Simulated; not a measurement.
# Br4N3Hf4, PBE: a self-consistent calculation at fixed positions

Program: an electronic-structure code (development build), plane waves with its own PAW datasets. The cell is a crystal's, with a point defect. It was generated, and needn't be a real material.

## Input

Lengths are in Å, energies in eV and positions fractional. Keys for the starting density, mixing and convergence are left out.

```yaml
crystal:
  lattice:
    - [4.177824, 0.031192, -0.053523]
    - [0.053964, 7.31974, 0.20245]
    - [-0.11239, 0.245721, 8.646894]
  atoms:
    - { symbol: Br, position: [0.24785, 0.137495, 0.359763] }
    - { symbol: Br, position: [0.316533, 0.623161, 0.350219] }
    - { symbol: Br, position: [0.771059, 0.372352, 0.644849] }
    - { symbol: Br, position: [0.718735, 0.891926, 0.667484] }
    - { symbol: "N", position: [0.237632, 0.637617, 0.942281] }
    - { symbol: "N", position: [0.75026, 0.357882, 0.028925] }
    - { symbol: "N", position: [0.811058, 0.855382, 0.061881] }
    - { symbol: Hf, position: [0.226109, 0.377785, 0.106846] }
    - { symbol: Hf, position: [0.264098, 0.867745, 0.134118] }
    - { symbol: Hf, position: [0.698648, 0.153295, 0.897341] }
    - { symbol: Hf, position: [0.807714, 0.625202, 0.872912] }
kpoints:
  mp_grid: { grid: [4, 3, 2], shift: [0.5, 0.5, 0.5] }
magnetization:
  spin_polarized: false
scf:
  occupations: { method: fermi_dirac }
  lower_state_search: "off"
hamiltonian:
  pseudopotentials: { kind: paw }
  xc: pbe
basis:
  ecutwfc: 420
```

## Result

- Free energy: -75182.9503 eV per cell, -6834.8137 eV per atom (its zero depends on the PAW datasets)
- Energy extrapolated to zero smearing: -75182.8739 eV per cell
- Valence electrons: 147
- k-points at the start of the run: 12
- Spin: not polarised

Electrons near each atom are the smooth valence density's integral over a sphere (radii in Å: Br 1.40, N 1.02, Hf 1.40). The spheres may overlap, only waves up to 11 Å⁻¹ are summed, and the values aren't ionic charges.

| Atom | Electrons |
|---|---|
| Br 1 | 6.10 |
| Br 2 | 6.16 |
| Br 3 | 6.13 |
| Br 4 | 6.16 |
| N 5 | 4.99 |
| N 6 | 5.06 |
| N 7 | 4.86 |
| Hf 8 | 23.96 |
| Hf 9 | 24.03 |
| Hf 10 | 24.05 |
| Hf 11 | 24.23 |

Long-wave Fourier components of the smooth valence density, as its integral over the cell times exp(-iG·r), in electrons:

| h k l | d, Å | Re | Im |
|---|---|---|---|
| 0 0 1 | 8.635 | 71.0 | -1.72 |
| 0 1 0 | 7.310 | -7.25 | 1.07 |
| 0 1 1 | 5.741 | -4.24 | -6.20 |
| 0 1 -1 | 5.431 | -7.92 | 4.75 |
| 0 0 2 | 4.317 | 12.3 | -1.29 |
| 1 0 0 | 4.176 | 2.01 | 1.96 |
| 0 1 2 | 3.813 | -2.72 | -14.3 |
| 1 0 -1 | 3.799 | 63.9 | 2.04 |
| 1 0 1 | 3.721 | -55.7 | 4.55 |
| 0 2 0 | 3.655 | -10.3 | 4.78 |
| 1 1 0 | 3.651 | -4.44 | 7.22 |
| 0 1 -2 | 3.629 | -5.70 | -3.56 |
| 1 -1 0 | 3.602 | -16.7 | -4.95 |
| 0 2 1 | 3.436 | 33.2 | 1.99 |

This state isn't known to be the ground state.
